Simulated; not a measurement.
# H4O4Pb4Br4, r2SCAN: a self-consistent calculation at fixed positions

Program: an electronic-structure code (development build), plane waves with its own PAW datasets. The cell is a known structure type with other elements put in, at an estimated volume, with no exact symmetry. It was generated, and needn't be a real material.

## Input

Lengths are in Å, energies in eV and positions fractional. Keys for the starting density, mixing and convergence are left out.

```yaml
crystal:
  lattice:
    - [7.42118798, -0.03539699, -0.11004562]
    - [-0.0195798, 4.05159948, -0.01847226]
    - [-0.14921332, -0.04528196, 10.07519723]
  atoms:
    - { symbol: H, position: [0.300963, 0.250495, 0.382678] }
    - { symbol: H, position: [0.204993, 0.743355, 0.882908] }
    - { symbol: H, position: [0.796391, 0.250806, 0.114765] }
    - { symbol: H, position: [0.704187, 0.745492, 0.618293] }
    - { symbol: O, position: [0.377367, 0.252654, 0.458352] }
    - { symbol: O, position: [0.121024, 0.748595, 0.963473] }
    - { symbol: O, position: [0.878253, 0.256787, 0.037303] }
    - { symbol: O, position: [0.622286, 0.75337, 0.534089] }
    - { symbol: Pb, position: [0.190801, 0.248234, 0.08445] }
    - { symbol: Pb, position: [0.310071, 0.752984, 0.58519] }
    - { symbol: Pb, position: [0.692474, 0.256832, 0.412184] }
    - { symbol: Pb, position: [0.811416, 0.738396, 0.917304] }
    - { symbol: Br, position: [0.055771, 0.753795, 0.323879] }
    - { symbol: Br, position: [0.44711, 0.258287, 0.824308] }
    - { symbol: Br, position: [0.553357, 0.757181, 0.17896] }
    - { symbol: Br, position: [0.946579, 0.247887, 0.679804] }
kpoints:
  mp_grid: { grid: [3, 5, 2], shift: [0.5, 0.5, 0.5] }
magnetization:
  spin_polarized: false
scf:
  occupations: { method: fermi_dirac }
hamiltonian:
  pseudopotentials: { kind: paw }
  xc: r2scan
basis:
  ecutwfc: 500
```

## Result

- Free energy: -61201.0909 eV per cell, -3825.0682 eV per atom (its zero depends on the PAW datasets)
- Energy extrapolated to zero smearing: -61201.0909 eV per cell
- Valence electrons: 112
- k-points at the start of the run: 15
- Spin: not polarised

Electrons near each atom are the smooth valence density's integral over a sphere (radii in Å: H 0.66, O 0.95, Pb 1.40, Br 1.40). The spheres may overlap, only waves up to 11 Å⁻¹ are summed, and the values aren't ionic charges.

| Atom | Electrons |
|---|---|
| H 1 | 1.14 |
| H 2 | 0.88 |
| H 3 | 0.96 |
| H 4 | 0.90 |
| O 5 | 5.88 |
| O 6 | 5.80 |
| O 7 | 5.83 |
| O 8 | 5.79 |
| Pb 9 | 11.82 |
| Pb 10 | 11.80 |
| Pb 11 | 11.80 |
| Pb 12 | 11.83 |
| Br 13 | 6.08 |
| Br 14 | 6.08 |
| Br 15 | 6.09 |
| Br 16 | 6.08 |

Long-wave Fourier components of the smooth valence density, as its integral over the cell times exp(-iG·r), in electrons:

| h k l | d, Å | Re | Im |
|---|---|---|---|
| 0 0 1 | 10.072 | 0.30 | -0.59 |
| 1 0 0 | 7.418 | 0.19 | -0.04 |
| 1 0 -1 | 6.060 | 21.3 | -0.23 |
| 1 0 1 | 5.890 | 21.6 | 0.39 |
| 0 0 2 | 5.036 | 27.7 | 0.77 |
| 1 0 -2 | 4.225 | 18.3 | 0.24 |
| 1 0 2 | 4.110 | -17.4 | -0.23 |
| 0 1 0 | 4.051 | -0.97 | -0.03 |
| 0 1 -1 | 3.771 | 9.51 | 0.16 |
| 0 1 1 | 3.747 | -10.8 | -0.65 |
| 2 0 0 | 3.709 | -15.1 | 0.35 |
| 1 -1 0 | 3.570 | -0.25 | -1.01 |
| 1 1 0 | 3.541 | -0.11 | -1.04 |
| 2 0 -1 | 3.515 | 15.0 | -0.29 |

This state isn't known to be the ground state.
